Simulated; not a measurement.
# Se6Zr2, a composed functional: a self-consistent calculation at fixed positions

Program: an electronic-structure code (development build), plane waves with its own PAW datasets. The cell is strained, with displaced atoms. It was generated, and needn't be a real material.

## Input

Lengths are in Å, energies in eV and positions fractional. Keys for the starting density, mixing and convergence are left out.

```yaml
crystal:
  lattice:
    - [5.555162, 0.001701, 6.3e-05]
    - [0.001178, 3.850621, 0.000339]
    - [-1.26209, 0.000459, 9.613802]
  atoms:
    - { symbol: Se, position: [0.751264, 0.265138, 0.556185] }
    - { symbol: Se, position: [0.264204, 0.764289, 0.420443] }
    - { symbol: Zr, position: [0.31927, 0.223458, 0.632947] }
    - { symbol: Zr, position: [0.74232, 0.721474, 0.359083] }
    - { symbol: Se, position: [0.443862, 0.231924, 0.163111] }
    - { symbol: Se, position: [0.56338, 0.758063, 0.839536] }
    - { symbol: Se, position: [0.919767, 0.229177, 0.167786] }
    - { symbol: Se, position: [0.129982, 0.72188, 0.828173] }
kpoints:
  mp_grid: { grid: [3, 5, 2], shift: [0.0, 0.0, 0.5] }
magnetization:
  spin_polarized: false
scf:
  occupations: { method: cold, width: 0.0598 }
  lower_state_search: "off"
hamiltonian:
  pseudopotentials: { kind: paw }
  xc: { exchange: r2scan, correlation: pbe }
basis:
  ecutwfc: 500
```

## Result

- Free energy: -41263.3089 eV per cell, -5157.9136 eV per atom (its zero depends on the PAW datasets)
- Energy extrapolated to zero smearing: -41263.3089 eV per cell
- Valence electrons: 120
- k-points at the start of the run: 15
- Spin: not polarised

Electrons near each atom are the smooth valence density's integral over a sphere (radii in Å: Se 1.40, Zr 1.40). The spheres may overlap, only waves up to 11 Å⁻¹ are summed, and the values aren't ionic charges.

| Atom | Electrons |
|---|---|
| Se 1 | 15.27 |
| Se 2 | 15.16 |
| Zr 3 | 9.74 |
| Zr 4 | 9.73 |
| Se 5 | 14.83 |
| Se 6 | 14.95 |
| Se 7 | 14.87 |
| Se 8 | 14.94 |

Long-wave Fourier components of the smooth valence density, as its integral over the cell times exp(-iG·r), in electrons:

| h k l | d, Å | Re | Im |
|---|---|---|---|
| 0 0 1 | 9.614 | -11.2 | -2.35 |
| 1 0 0 | 5.508 | -9.74 | -1.95 |
| 1 0 -1 | 5.072 | -6.82 | 1.51 |
| 0 0 2 | 4.807 | -11.3 | 2.32 |
| 1 0 1 | 4.532 | 7.50 | -5.54 |
| 1 0 -2 | 3.881 | -9.41 | 4.33 |
| 0 1 0 | 3.851 | 1.31 | -0.04 |
| 0 1 1 | 3.575 | -19.8 | -2.04 |
| 0 1 -1 | 3.574 | 21.7 | 3.83 |
| 1 0 2 | 3.409 | 9.20 | 3.04 |
| 0 0 3 | 3.205 | -40.7 | -0.98 |
| 1 1 0 | 3.157 | 14.0 | -3.04 |
| 1 -1 0 | 3.155 | -18.6 | -1.33 |
| 1 1 -1 | 3.068 | -9.81 | 3.08 |

This state isn't known to be the ground state.
